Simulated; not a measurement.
# Cr2Cl4, r2SCAN: a self-consistent calculation at fixed positions

Program: an electronic-structure code (development build), plane waves with its own PAW datasets. The cell is a known structure type with other elements put in, at an estimated volume. It was generated, and needn't be a real material.

## Input

Lengths are in Å, energies in eV and positions fractional. Keys for the starting density, mixing and convergence are left out.

```yaml
crystal:
  lattice:
    - [5.98212821, 0.0, 0.0]
    - [0.0, 5.98212821, 0.0]
    - [0.0, 0.0, 3.93236201]
  atoms:
    - { symbol: Cr, position: [0.0, 0.0, 0.0], spin: 4.0 }
    - { symbol: Cr, position: [0.5, 0.5, 0.5], spin: 4.0 }
    - { symbol: Cl, position: [0.304, 0.304, 0.0] }
    - { symbol: Cl, position: [0.696, 0.696, 0.0] }
    - { symbol: Cl, position: [0.804, 0.196, 0.5] }
    - { symbol: Cl, position: [0.196, 0.804, 0.5] }
kpoints:
  mp_grid: { grid: [3, 3, 5], shift: [0.5, 0.5, 0.5] }
magnetization:
  spin_polarized: true
scf:
  occupations: { method: fermi_dirac }
hamiltonian:
  pseudopotentials: { kind: paw }
  xc: r2scan
basis:
  ecutwfc: 500
```

## Result

- Free energy: -11107.4469 eV per cell, -1851.2412 eV per atom (its zero depends on the PAW datasets)
- Energy extrapolated to zero smearing: -11107.3975 eV per cell
- Valence electrons: 56
- k-points at the start of the run: 9
- Spin: collinear
- Total spin moment of the cell: about 8.0 μB

Electrons near each atom are the smooth valence density's integral over a sphere (radii in Å: Cr 1.40, Cl 1.28). The spheres may overlap, only waves up to 11 Å⁻¹ are summed, and the values aren't ionic charges. The spin moments are the program's own, from other spheres that don't overlap.

| Atom | Electrons | Spin moment, μB |
|---|---|---|
| Cr 1 | 12.79 | 3.64 |
| Cr 2 | 12.79 | 3.64 |
| Cl 3 | 6.24 | -0.03 |
| Cl 4 | 6.24 | -0.03 |
| Cl 5 | 6.24 | -0.03 |
| Cl 6 | 6.24 | -0.03 |

Long-wave Fourier components of the smooth valence density, as the integral over the cell of the density times exp(-iG·r), in electrons:

| h k l | d, Å | Re | Im |
|---|---|---|---|
| 1 1 0 | 4.230 | 24.1 | 0.00 |
| 1 -1 0 | 4.230 | 24.1 | 0.00 |
| 0 1 1 | 3.286 | 14.4 | 0.00 |
| 0 1 -1 | 3.286 | 14.4 | 0.00 |
| 1 0 1 | 3.286 | 14.4 | 0.00 |
| 1 0 -1 | 3.286 | 14.4 | 0.00 |
| 0 2 0 | 2.991 | 7.90 | 0.00 |
| 2 0 0 | 2.991 | 7.90 | 0.00 |
| 1 1 1 | 2.880 | -11.8 | 0.00 |
| 1 1 -1 | 2.880 | -11.8 | 0.00 |
| 1 -1 1 | 2.880 | 11.8 | 0.00 |
| 1 -1 -1 | 2.880 | 11.8 | 0.00 |
| 1 2 0 | 2.675 | 6.92 | 0.00 |
| 1 -2 0 | 2.675 | -6.92 | 0.00 |

This state isn't known to be the ground state.
